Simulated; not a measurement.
# CaNb6Sn6, r2SCAN: a self-consistent calculation at fixed positions

Program: an electronic-structure code (development build), plane waves with its own PAW datasets. The cell is a known structure type with other elements put in, at an estimated volume. It was generated, and needn't be a real material.

## Input

Lengths are in Å, energies in eV and positions fractional. Keys for the starting density, mixing and convergence are left out.

```yaml
crystal:
  lattice:
    - [2.858821, 4.951621, 0.0]
    - [-2.858821, 4.951621, 0.0]
    - [0.0, 0.0, 9.447167]
  atoms:
    - { symbol: Ca, position: [0.0, 0.0, 0.5] }
    - { symbol: Nb, position: [0.5, 0.5, 0.25074] }
    - { symbol: Nb, position: [0.5, 0.0, 0.25074] }
    - { symbol: Nb, position: [0.0, 0.5, 0.25074] }
    - { symbol: Nb, position: [0.0, 0.5, 0.74926] }
    - { symbol: Nb, position: [0.5, 0.0, 0.74926] }
    - { symbol: Nb, position: [0.5, 0.5, 0.74926] }
    - { symbol: Sn, position: [0.0, 0.0, 0.17046] }
    - { symbol: Sn, position: [0.0, 0.0, 0.82954] }
    - { symbol: Sn, position: [0.6667, 0.6666, 0.0] }
    - { symbol: Sn, position: [0.3334, 0.3333, 0.0] }
    - { symbol: Sn, position: [0.6667, 0.6666, 0.5] }
    - { symbol: Sn, position: [0.3334, 0.3333, 0.5] }
kpoints:
  mp_grid: { grid: [4, 4, 2], shift: [0.0, 0.0, 0.0] }
magnetization:
  spin_polarized: false
scf:
  occupations: { method: fermi_dirac }
  lower_state_search: "off"
hamiltonian:
  pseudopotentials: { kind: paw }
  xc: r2scan
basis:
  ecutwfc: 500
```

## Result

- Free energy: -65438.6840 eV per cell, -5033.7449 eV per atom (its zero depends on the PAW datasets)
- Energy extrapolated to zero smearing: -65438.5684 eV per cell
- Valence electrons: 172
- k-points at the start of the run: 14
- Spin: not polarised

Electrons near each atom are the smooth valence density's integral over a sphere (radii in Å: Ca 1.40, Nb 1.40, Sn 1.40). The spheres may overlap, only waves up to 11 Å⁻¹ are summed, and the values aren't ionic charges.

| Atom | Electrons |
|---|---|
| Ca 1 | 8.51 |
| Nb 2 | 11.44 |
| Nb 3 | 11.44 |
| Nb 4 | 11.44 |
| Nb 5 | 11.44 |
| Nb 6 | 11.44 |
| Nb 7 | 11.44 |
| Sn 8 | 12.42 |
| Sn 9 | 12.42 |
| Sn 10 | 12.46 |
| Sn 11 | 12.46 |
| Sn 12 | 12.55 |
| Sn 13 | 12.55 |

Long-wave Fourier components of the smooth valence density, as its integral over the cell times exp(-iG·r), in electrons:

| h k l | d, Å | Re | Im |
|---|---|---|---|
| 0 0 1 | 9.447 | 2.95 | 0.00 |
| 0 1 0 | 4.952 | -12.3 | -0.01 |
| 1 0 0 | 4.952 | -12.3 | 0.01 |
| 1 1 0 | 4.952 | -12.2 | 0.00 |
| 0 0 2 | 4.724 | -19.4 | 0.00 |
| 0 1 1 | 4.386 | 2.95 | 0.00 |
| 0 1 -1 | 4.386 | 2.95 | 0.00 |
| 1 0 1 | 4.386 | 2.95 | 0.00 |
| 1 0 -1 | 4.386 | 2.95 | 0.00 |
| 1 1 1 | 4.386 | 2.95 | 0.00 |
| 1 1 -1 | 4.386 | 2.95 | 0.00 |
| 0 1 2 | 3.418 | -6.22 | -0.01 |
| 0 1 -2 | 3.418 | -6.22 | -0.01 |
| 1 0 2 | 3.418 | -6.22 | 0.01 |

This state isn't known to be the ground state.
